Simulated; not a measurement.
# HgAu4SnRb2, PBE: a self-consistent calculation at fixed positions

Program: an electronic-structure code (development build), plane waves with its own PAW datasets. The cell is a known structure type with other elements put in, at an estimated volume. It was generated, and needn't be a real material.

## Input

Lengths are in Å, energies in eV and positions fractional. Keys for the starting density, mixing and convergence are left out.

```yaml
crystal:
  lattice:
    - [-4.077363, 4.077363, 3.420129]
    - [4.077363, -4.077363, 3.420129]
    - [4.077363, 4.077363, -3.420129]
  atoms:
    - { symbol: Hg, position: [0.0, 0.0, 0.0] }
    - { symbol: Au, position: [0.4297, 0.4297, 0.3422] }
    - { symbol: Au, position: [0.5703, 0.9125, 0.0] }
    - { symbol: Au, position: [0.0875, 0.0875, 0.6578] }
    - { symbol: Au, position: [0.9125, 0.5703, 0.0] }
    - { symbol: Sn, position: [0.5, 0.5, 0.0] }
    - { symbol: Rb, position: [0.0, 0.5, 0.5] }
    - { symbol: Rb, position: [0.5, 0.0, 0.5] }
kpoints:
  mp_grid: { grid: [4, 4, 3], shift: [0.0, 0.0, 0.0] }
magnetization:
  spin_polarized: false
scf:
  occupations: { method: methfessel_paxton, width: 0.1637 }
  lower_state_search: "off"
hamiltonian:
  pseudopotentials: { kind: paw }
  xc: pbe
basis:
  ecutwfc: 420
```

## Result

- Free energy: -78968.8990 eV per cell, -9871.1124 eV per atom (its zero depends on the PAW datasets)
- Energy extrapolated to zero smearing: -78968.9002 eV per cell
- Valence electrons: 128
- k-points at the start of the run: 17
- Spin: not polarised

Electrons near each atom are the smooth valence density's integral over a sphere (radii in Å: Hg 1.40, Au 1.40, Sn 1.40, Rb 1.40). The spheres may overlap, only waves up to 11 Å⁻¹ are summed, and the values aren't ionic charges.

| Atom | Electrons |
|---|---|
| Hg 1 | 18.73 |
| Au 2 | 17.85 |
| Au 3 | 17.85 |
| Au 4 | 17.85 |
| Au 5 | 17.85 |
| Sn 6 | 12.42 |
| Rb 7 | 7.49 |
| Rb 8 | 7.49 |

Long-wave Fourier components of the smooth valence density, as its integral over the cell times exp(-iG·r), in electrons:

| h k l | d, Å | Re | Im |
|---|---|---|---|
| 0 0 1 | 5.766 | 30.2 | 0.00 |
| 1 -1 0 | 5.766 | 30.2 | 0.00 |
| 0 1 0 | 5.241 | 3.92 | 0.00 |
| 0 1 -1 | 5.241 | 3.91 | 0.00 |
| 1 0 0 | 5.241 | 3.92 | 0.00 |
| 1 0 -1 | 5.241 | 3.91 | 0.00 |
| 1 -1 1 | 4.077 | 4.79 | 0.00 |
| 1 -1 -1 | 4.077 | 4.79 | 0.00 |
| 1 1 -1 | 3.420 | -19.2 | 0.00 |
| 0 1 1 | 3.218 | 5.33 | 36.5 |
| 0 1 -2 | 3.218 | 5.33 | 36.6 |
| 1 0 1 | 3.218 | 5.33 | 36.5 |
| 1 0 -2 | 3.218 | 5.33 | 36.6 |
| 1 -2 0 | 3.218 | 5.32 | 36.6 |

This state isn't known to be the ground state.
